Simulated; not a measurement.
# Pt6CdGeBiNaF6, r2SCAN: a self-consistent calculation at fixed positions

Program: an electronic-structure code (development build), plane waves with its own PAW datasets. The cell is a stack of two films. It was generated, and needn't be a real material.

## Input

Lengths are in Å, energies in eV and positions fractional. Keys for the starting density, mixing and convergence are left out.

```yaml
crystal:
  lattice:
    - [5.553992, -0.261912, 0.23004]
    - [-3.027277, 5.301982, -0.182259]
    - [0.405541, -0.124043, 9.848387]
  atoms:
    - { symbol: Pt, position: [0.451037, 0.160296, 0.356561] }
    - { symbol: Pt, position: [0.926715, 0.284604, 0.15758] }
    - { symbol: Pt, position: [0.450493, 0.339012, 0.055327] }
    - { symbol: Pt, position: [0.88936, 0.62792, 0.42975] }
    - { symbol: Pt, position: [0.059626, 0.781757, 0.141337] }
    - { symbol: Pt, position: [0.548088, 0.733066, 0.238727] }
    - { symbol: Cd, position: [0.172844, 0.391282, 0.390759] }
    - { symbol: Ge, position: [0.490031, 0.020857, 0.151479] }
    - { symbol: Bi, position: [0.704495, 0.417369, 0.853136] }
    - { symbol: Na, position: [0.382436, 0.783143, 0.632538] }
    - { symbol: F, position: [0.042984, 0.713577, 0.934992] }
    - { symbol: F, position: [0.867695, 0.545107, 0.679624] }
    - { symbol: F, position: [0.518184, 0.642901, 0.841492] }
    - { symbol: F, position: [0.365291, 0.124884, 0.771306] }
    - { symbol: F, position: [0.886542, 0.007141, 0.578444] }
    - { symbol: F, position: [0.87612, 0.177705, 0.865834] }
kpoints:
  mp_grid: { grid: [4, 4, 2], shift: [0.5, 0.0, 0.5] }
magnetization:
  spin_polarized: false
scf:
  occupations: { method: gaussian, width: 0.0429 }
  lower_state_search: "off"
hamiltonian:
  pseudopotentials: { kind: paw }
  xc: r2scan
basis:
  ecutwfc: 500
```

## Result

- Free energy: -106540.6635 eV per cell, -6658.7915 eV per atom (its zero depends on the PAW datasets)
- Energy extrapolated to zero smearing: -106540.6608 eV per cell
- Valence electrons: 208
- k-points at the start of the run: 16
- Spin: not polarised

Electrons near each atom are the smooth valence density's integral over a sphere (radii in Å: Pt 1.40, Cd 1.40, Ge 1.40, Bi 1.40, Na 1.40, F 0.96). The spheres may overlap, only waves up to 11 Å⁻¹ are summed, and the values aren't ionic charges.

| Atom | Electrons |
|---|---|
| Pt 1 | 17.07 |
| Pt 2 | 17.21 |
| Pt 3 | 17.27 |
| Pt 4 | 16.70 |
| Pt 5 | 17.26 |
| Pt 6 | 17.14 |
| Cd 7 | 18.90 |
| Ge 8 | 15.35 |
| Bi 9 | 13.63 |
| Na 10 | 8.19 |
| F 11 | 6.81 |
| F 12 | 6.81 |
| F 13 | 6.70 |
| F 14 | 6.75 |
| F 15 | 6.60 |
| F 16 | 6.66 |

Long-wave Fourier components of the smooth valence density, as its integral over the cell times exp(-iG·r), in electrons:

| h k l | d, Å | Re | Im |
|---|---|---|---|
| 0 0 1 | 9.822 | 13.5 | -46.7 |
| 0 1 0 | 5.153 | -19.3 | -7.74 |
| 1 -1 0 | 5.069 | -15.0 | -22.9 |
| 0 0 2 | 4.911 | -16.5 | 3.24 |
| 1 0 0 | 4.687 | -7.33 | 3.48 |
| 1 -1 1 | 4.667 | 4.45 | -7.72 |
| 0 1 -1 | 4.600 | 7.10 | -4.28 |
| 0 1 1 | 4.526 | -1.42 | -13.0 |
| 1 -1 -1 | 4.358 | -11.3 | -18.1 |
| 1 0 1 | 4.332 | -26.1 | 10.3 |
| 1 0 -1 | 4.136 | 2.11 | 2.91 |
| 1 -1 2 | 3.685 | 18.3 | 0.19 |
| 0 1 -2 | 3.591 | -28.2 | 22.2 |
| 0 1 2 | 3.520 | 6.24 | -32.5 |

This state isn't known to be the ground state.
